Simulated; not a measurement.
# ClLuO4Bi2, PBE with spin-orbit coupling: a self-consistent calculation at fixed positions

Program: an electronic-structure code (development build), plane waves with its own PAW datasets. The cell is strained, with displaced atoms. It was generated, and needn't be a real material.

## Input

Lengths are in Å, energies in eV and positions fractional. Keys for the starting density, mixing and convergence are left out.

```yaml
crystal:
  lattice:
    - [3.886758, 0.006839, 0.002801]
    - [0.006839, 3.913177, 0.000862]
    - [0.006487, 0.001997, 9.027615]
  atoms:
    - { symbol: Cl, position: [0.005289, 0.937079, 0.487842] }
    - { symbol: Lu, position: [0.016239, 0.997164, 0.013488] }
    - { symbol: O, position: [0.497036, 0.015202, 0.852453] }
    - { symbol: O, position: [0.091398, 0.516866, 0.862156] }
    - { symbol: O, position: [0.576587, 0.974712, 0.146659] }
    - { symbol: O, position: [0.992866, 0.502367, 0.14292] }
    - { symbol: Bi, position: [0.536701, 0.540266, 0.732287] }
    - { symbol: Bi, position: [0.473257, 0.47113, 0.284908] }
kpoints:
  mp_grid: { grid: [5, 5, 2], shift: [0.5, 0.5, 0.0] }
magnetization:
  noncollinear: true
  spin_orbit: true
scf:
  occupations: { method: fermi_dirac }
hamiltonian:
  pseudopotentials: { kind: paw_fr }
  xc: pbe
basis:
  ecutwfc: 420
```

## Result

- Free energy: -42979.7973 eV per cell, -5372.4747 eV per atom (its zero depends on the PAW datasets)
- Energy extrapolated to zero smearing: -42979.7972 eV per cell
- Valence electrons: 86
- k-points at the start of the run: 26
- Spin: spinor wavefunctions, with every site's spin moment under 0.01 μB

Electrons near each atom are the smooth valence density's integral over a sphere (radii in Å: Cl 1.28, Lu 1.40, O 0.95, Bi 1.40). The spheres may overlap, only waves up to 11 Å⁻¹ are summed, and the values aren't ionic charges.

| Atom | Electrons |
|---|---|
| Cl 1 | 6.17 |
| Lu 2 | 23.02 |
| O 3 | 5.66 |
| O 4 | 5.68 |
| O 5 | 5.67 |
| O 6 | 5.66 |
| Bi 7 | 12.82 |
| Bi 8 | 12.63 |

Long-wave Fourier components of the smooth valence density, as its integral over the cell times exp(-iG·r), in electrons:

| h k l | d, Å | Re | Im |
|---|---|---|---|
| 0 0 1 | 9.028 | 27.1 | -2.33 |
| 0 0 2 | 4.514 | 0.18 | -0.43 |
| 0 1 0 | 3.913 | 4.69 | 3.80 |
| 1 0 0 | 3.887 | 4.71 | -1.79 |
| 0 1 1 | 3.591 | 14.4 | -2.45 |
| 0 1 -1 | 3.590 | 20.6 | 1.10 |
| 1 0 1 | 3.572 | 17.9 | -5.14 |
| 1 0 -1 | 3.568 | 17.1 | 1.14 |
| 0 0 3 | 3.009 | 4.29 | -6.07 |
| 0 1 2 | 2.957 | 35.0 | -3.09 |
| 0 1 -2 | 2.956 | 31.9 | 4.78 |
| 1 0 2 | 2.947 | 40.4 | -7.63 |
| 1 0 -2 | 2.943 | 29.5 | 2.34 |
| 1 1 0 | 2.763 | 16.4 | 3.09 |

This state isn't known to be the ground state.
